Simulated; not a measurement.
# CaSi6, r2SCAN: a self-consistent calculation at fixed positions

Program: an electronic-structure code (development build), plane waves with its own PAW datasets. The cell is a known structure type with other elements put in, then strained and with its atoms displaced. It was generated, and needn't be a real material.

## Input

Lengths are in Å, energies in eV and positions fractional. Keys for the starting density, mixing and convergence are left out.

```yaml
crystal:
  lattice:
    - [5.041783, 0.00667, 0.031743]
    - [0.00667, 5.157451, -0.049477]
    - [0.031743, -0.049477, 5.098445]
  atoms:
    - { symbol: Ca, position: [0.494219, 0.509524, 0.506733] }
    - { symbol: Si, position: [0.993534, 0.01027, 0.308317] }
    - { symbol: Si, position: [0.990301, 0.005995, 0.705515] }
    - { symbol: Si, position: [0.286695, 0.007635, 0.980054] }
    - { symbol: Si, position: [0.715069, 0.00153, 0.982592] }
    - { symbol: Si, position: [0.01026, 0.303615, 0.993429] }
    - { symbol: Si, position: [0.005525, 0.713441, 0.992792] }
kpoints:
  mp_grid: { grid: [4, 4, 4], shift: [0.5, 0.0, 0.5] }
magnetization:
  spin_polarized: false
scf:
  occupations: { method: fermi_dirac }
  lower_state_search: "off"
hamiltonian:
  pseudopotentials: { kind: paw }
  xc: r2scan
basis:
  ecutwfc: 500
```

## Result

- Free energy: -5644.6207 eV per cell, -806.3744 eV per atom (its zero depends on the PAW datasets)
- Energy extrapolated to zero smearing: -5644.5495 eV per cell
- Valence electrons: 34
- k-points at the start of the run: 32
- Spin: not polarised

Electrons near each atom are the smooth valence density's integral over a sphere (radii in Å: Ca 1.40, Si 1.40). The spheres may overlap, only waves up to 11 Å⁻¹ are summed, and the values aren't ionic charges.

| Atom | Electrons |
|---|---|
| Ca 1 | 8.23 |
| Si 2 | 4.41 |
| Si 3 | 4.94 |
| Si 4 | 4.66 |
| Si 5 | 4.69 |
| Si 6 | 4.56 |
| Si 7 | 4.62 |

Long-wave Fourier components of the smooth valence density, as its integral over the cell times exp(-iG·r), in electrons:

| h k l | d, Å | Re | Im |
|---|---|---|---|
| 0 1 0 | 5.157 | 1.50 | 0.12 |
| 0 0 1 | 5.097 | 1.13 | 1.29 |
| 1 0 0 | 5.042 | 1.68 | -0.26 |
| 0 1 -1 | 3.661 | 7.79 | -0.55 |
| 1 1 0 | 3.610 | 7.96 | 0.00 |
| 1 0 1 | 3.607 | 7.84 | -0.14 |
| 1 -1 0 | 3.600 | 8.12 | 0.95 |
| 0 1 1 | 3.591 | 7.56 | -0.19 |
| 1 0 -1 | 3.562 | 7.77 | 0.16 |
| 1 -1 1 | 2.972 | -6.95 | -0.37 |
| 1 1 -1 | 2.952 | -7.01 | -0.01 |
| 1 1 1 | 2.940 | -7.04 | 0.42 |
| 1 -1 -1 | 2.910 | -6.67 | -0.82 |
| 0 2 0 | 2.578 | 6.51 | -0.68 |

This state isn't known to be the ground state.
